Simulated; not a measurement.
# FeSb8Tm2, PBE: a self-consistent calculation at fixed positions

Program: an electronic-structure code (development build), plane waves with its own PAW datasets. The cell is a known structure type with other elements put in, then strained and with its atoms displaced. It was generated, and needn't be a real material.

## Input

Lengths are in Å, energies in eV and positions fractional. Keys for the starting density, mixing and convergence are left out.

```yaml
crystal:
  lattice:
    - [4.786455, 0.149109, 0.119699]
    - [0.149109, 4.688297, -0.007599]
    - [0.313456, -0.019899, 12.293504]
  atoms:
    - { symbol: Fe, position: [0.998518, 0.994641, 0.999439] }
    - { symbol: Sb, position: [0.993218, 0.499509, 0.110765] }
    - { symbol: Sb, position: [0.498206, 0.988558, 0.107383] }
    - { symbol: Sb, position: [0.997862, 0.506918, 0.890292] }
    - { symbol: Sb, position: [0.506015, 0.995269, 0.887483] }
    - { symbol: Sb, position: [0.485949, 0.502081, 0.284071] }
    - { symbol: Sb, position: [0.499188, 0.500623, 0.71507] }
    - { symbol: Tm, position: [0.988933, 0.002655, 0.314877] }
    - { symbol: Tm, position: [0.997672, 3.7e-05, 0.683625] }
    - { symbol: Sb, position: [0.997532, 0.494672, 0.501257] }
    - { symbol: Sb, position: [0.490445, 0.998354, 0.496773] }
kpoints:
  mp_grid: { grid: [4, 4, 2], shift: [0.5, 0.5, 0.0] }
magnetization:
  spin_polarized: false
scf:
  occupations: { method: fermi_dirac }
  lower_state_search: "off"
hamiltonian:
  pseudopotentials: { kind: paw }
  xc: pbe
basis:
  ecutwfc: 420
```

## Result

- Free energy: -82180.7387 eV per cell, -7470.9762 eV per atom (its zero depends on the PAW datasets)
- Energy extrapolated to zero smearing: -82180.3052 eV per cell
- Valence electrons: 182
- k-points at the start of the run: 16
- Spin: not polarised

Electrons near each atom are the smooth valence density's integral over a sphere (radii in Å: Fe 1.40, Sb 1.40, Tm 1.40). The spheres may overlap, only waves up to 11 Å⁻¹ are summed, and the values aren't ionic charges.

| Atom | Electrons |
|---|---|
| Fe 1 | 15.79 |
| Sb 2 | 13.16 |
| Sb 3 | 13.16 |
| Sb 4 | 13.16 |
| Sb 5 | 13.16 |
| Sb 6 | 13.05 |
| Sb 7 | 13.05 |
| Tm 8 | 20.85 |
| Tm 9 | 20.85 |
| Sb 10 | 13.06 |
| Sb 11 | 13.04 |

Long-wave Fourier components of the smooth valence density, as its integral over the cell times exp(-iG·r), in electrons:

| h k l | d, Å | Re | Im |
|---|---|---|---|
| 0 0 1 | 12.282 | 7.09 | 0.06 |
| 0 0 2 | 6.141 | -1.16 | 0.16 |
| 1 0 0 | 4.775 | 28.8 | 1.10 |
| 0 1 0 | 4.681 | 28.6 | 1.73 |
| 1 0 1 | 4.528 | 3.30 | 0.94 |
| 0 1 -1 | 4.383 | 3.66 | 2.02 |
| 1 0 -1 | 4.376 | 3.54 | 0.96 |
| 0 1 1 | 4.366 | 3.21 | 2.08 |
| 0 0 3 | 4.094 | 17.9 | -0.08 |
| 1 0 2 | 3.865 | 7.49 | -1.11 |
| 0 1 -2 | 3.733 | 7.83 | -0.20 |
| 0 1 2 | 3.713 | 8.02 | 1.26 |
| 1 0 -2 | 3.680 | 8.29 | 0.43 |
| 1 1 0 | 3.453 | 6.91 | 0.36 |

This state isn't known to be the ground state.
